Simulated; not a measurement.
# ReZnSr2O6, PBE +U with spin-orbit coupling: a self-consistent calculation at fixed positions

Program: an electronic-structure code (development build), plane waves with its own PAW datasets. The cell is a known structure type with other elements put in, at an estimated volume. It was generated, and needn't be a real material.

## Input

Lengths are in Å, energies in eV and positions fractional. Keys for the starting density, mixing and convergence are left out.

```yaml
crystal:
  lattice:
    - [0.0, 4.02422928, 4.02422928]
    - [4.02422928, 0.0, 4.02422928]
    - [4.02422928, 4.02422928, 0.0]
  atoms:
    - { symbol: Re, position: [0.0, 0.0, 0.0] }
    - { symbol: Zn, position: [0.5, 0.5, 0.5] }
    - { symbol: Sr, position: [0.25, 0.25, 0.25] }
    - { symbol: Sr, position: [0.75, 0.75, 0.75] }
    - { symbol: O, position: [0.763404475, 0.236595525, 0.236595525] }
    - { symbol: O, position: [0.236595525, 0.763404475, 0.763404475] }
    - { symbol: O, position: [0.236595525, 0.763404475, 0.236595525] }
    - { symbol: O, position: [0.763404475, 0.236595525, 0.763404475] }
    - { symbol: O, position: [0.236595525, 0.236595525, 0.763404475] }
    - { symbol: O, position: [0.763404475, 0.763404475, 0.236595525] }
kpoints:
  mp_grid: { grid: [4, 4, 4], shift: [0.0, 0.0, 0.0] }
magnetization:
  noncollinear: true
  spin_orbit: true
scf:
  occupations: { method: fermi_dirac, width: 0.0133 }
hamiltonian:
  pseudopotentials: { kind: paw_fr }
  xc: pbe
  hubbard:
    projectors: all-electron-ortho-atomic
    sites: [{ species: Re, l: d, u_eff: 2.64 }]
basis:
  ecutwfc: 420
```

## Result

- Free energy: -24711.6604 eV per cell, -2471.1660 eV per atom (its zero depends on the PAW datasets)
- Energy extrapolated to zero smearing: -24711.6578 eV per cell
- Valence electrons: 83
- k-points at the start of the run: 36 (the crystal's symmetry wasn't imposed)
- Spin: spinor wavefunctions, with every site's spin moment under 0.01 μB

Electrons near each atom are the smooth valence density's integral over a sphere (radii in Å: Re 1.40, Zn 1.40, Sr 1.40, O 0.95). The spheres may overlap, only waves up to 11 Å⁻¹ are summed, and the values aren't ionic charges.

| Atom | Electrons |
|---|---|
| Re 1 | 14.83 |
| Zn 2 | 11.43 |
| Sr 3 | 7.97 |
| Sr 4 | 7.97 |
| O 5 | 5.74 |
| O 6 | 5.74 |
| O 7 | 5.74 |
| O 8 | 5.74 |
| O 9 | 5.74 |
| O 10 | 5.74 |

Eigenvalues of the Hubbard occupation matrices (spin and orbital together):

- Re 1 5d: 0.39 0.39 0.41 0.41 0.42 0.42 0.47 0.47 0.68 0.68

Long-wave Fourier components of the smooth valence density, as its integral over the cell times exp(-iG·r), in electrons:

| h k l | d, Å | Re | Im |
|---|---|---|---|
| 0 0 1 | 4.647 | 3.81 | 0.00 |
| 0 1 0 | 4.647 | 3.81 | 0.00 |
| 1 0 0 | 4.647 | 3.81 | 0.00 |
| 1 1 1 | 4.647 | 3.81 | 0.00 |
| 0 1 1 | 4.024 | 18.0 | 0.00 |
| 1 0 1 | 4.024 | 18.0 | 0.00 |
| 1 1 0 | 4.024 | 17.9 | 0.00 |
| 0 1 -1 | 2.846 | 15.9 | 0.00 |
| 1 0 -1 | 2.846 | 15.9 | 0.00 |
| 1 1 2 | 2.846 | 15.9 | 0.00 |
| 1 -1 0 | 2.846 | 15.9 | 0.00 |
| 1 2 1 | 2.846 | 15.9 | 0.00 |
| 2 1 1 | 2.846 | 15.9 | 0.00 |
| 1 1 -1 | 2.427 | -1.89 | 0.00 |

A later search on this cell and these settings reached a state 23 meV per atom lower, so the state above isn't the ground state.
